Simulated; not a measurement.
# Ba2Cd2Sb2F2, a composed functional: a self-consistent calculation at fixed positions

Program: an electronic-structure code (development build), plane waves with its own PAW datasets. The cell is strained, with displaced atoms. It was generated, and needn't be a real material.

## Input

Lengths are in Å, energies in eV and positions fractional. Keys for the starting density, mixing and convergence are left out.

```yaml
crystal:
  lattice:
    - [4.460671, -0.019808, 0.087721]
    - [-0.019808, 4.473301, 0.044388]
    - [0.186583, 0.094413, 9.971458]
  atoms:
    - { symbol: Ba, position: [0.242879, 0.257105, 0.35443] }
    - { symbol: Ba, position: [0.741577, 0.771156, 0.634986] }
    - { symbol: Cd, position: [0.250629, 0.740527, 0.9916] }
    - { symbol: Cd, position: [0.739032, 0.261915, 0.002259] }
    - { symbol: Sb, position: [0.241591, 0.265187, 0.807064] }
    - { symbol: Sb, position: [0.796517, 0.71178, 0.201806] }
    - { symbol: F, position: [0.266717, 0.713015, 0.503899] }
    - { symbol: F, position: [0.735977, 0.241323, 0.499983] }
kpoints:
  mp_grid: { grid: [4, 4, 2], shift: [0.0, 0.5, 0.5] }
magnetization:
  spin_polarized: false
scf:
  occupations: { method: fermi_dirac }
  lower_state_search: "off"
hamiltonian:
  pseudopotentials: { kind: paw }
  xc: { exchange: b88, correlation: lyp }
basis:
  ecutwfc: 420
```

## Result

- Free energy: -43109.3064 eV per cell, -5388.6633 eV per atom (its zero depends on the PAW datasets)
- Energy extrapolated to zero smearing: -43109.3058 eV per cell
- Valence electrons: 104
- k-points at the start of the run: 16
- Spin: not polarised

Electrons near each atom are the smooth valence density's integral over a sphere (radii in Å: Ba 1.40, Cd 1.40, Sb 1.40, F 0.96). The spheres may overlap, only waves up to 11 Å⁻¹ are summed, and the values aren't ionic charges.

| Atom | Electrons |
|---|---|
| Ba 1 | 7.39 |
| Ba 2 | 7.39 |
| Cd 3 | 18.77 |
| Cd 4 | 18.75 |
| Sb 5 | 13.25 |
| Sb 6 | 13.26 |
| F 7 | 6.72 |
| F 8 | 6.72 |

Long-wave Fourier components of the smooth valence density, as its integral over the cell times exp(-iG·r), in electrons:

| h k l | d, Å | Re | Im |
|---|---|---|---|
| 0 0 1 | 9.964 | 22.5 | 0.25 |
| 0 0 2 | 4.982 | 25.2 | 1.88 |
| 0 1 0 | 4.473 | -6.70 | -0.46 |
| 1 0 0 | 4.458 | 1.46 | -0.49 |
| 1 0 1 | 4.129 | 14.8 | -3.96 |
| 0 1 1 | 4.111 | 8.76 | 1.44 |
| 0 1 -1 | 4.051 | -13.7 | -2.91 |
| 1 0 -1 | 4.012 | -12.2 | 1.88 |
| 1 0 2 | 3.388 | 16.8 | -0.55 |
| 0 1 2 | 3.361 | 17.9 | -0.15 |
| 0 0 3 | 3.321 | 7.83 | 4.17 |
| 0 1 -2 | 3.296 | -18.3 | -0.16 |
| 1 0 -2 | 3.260 | -25.7 | 1.03 |
| 1 -1 0 | 3.172 | -14.1 | -1.75 |

This state isn't known to be the ground state.
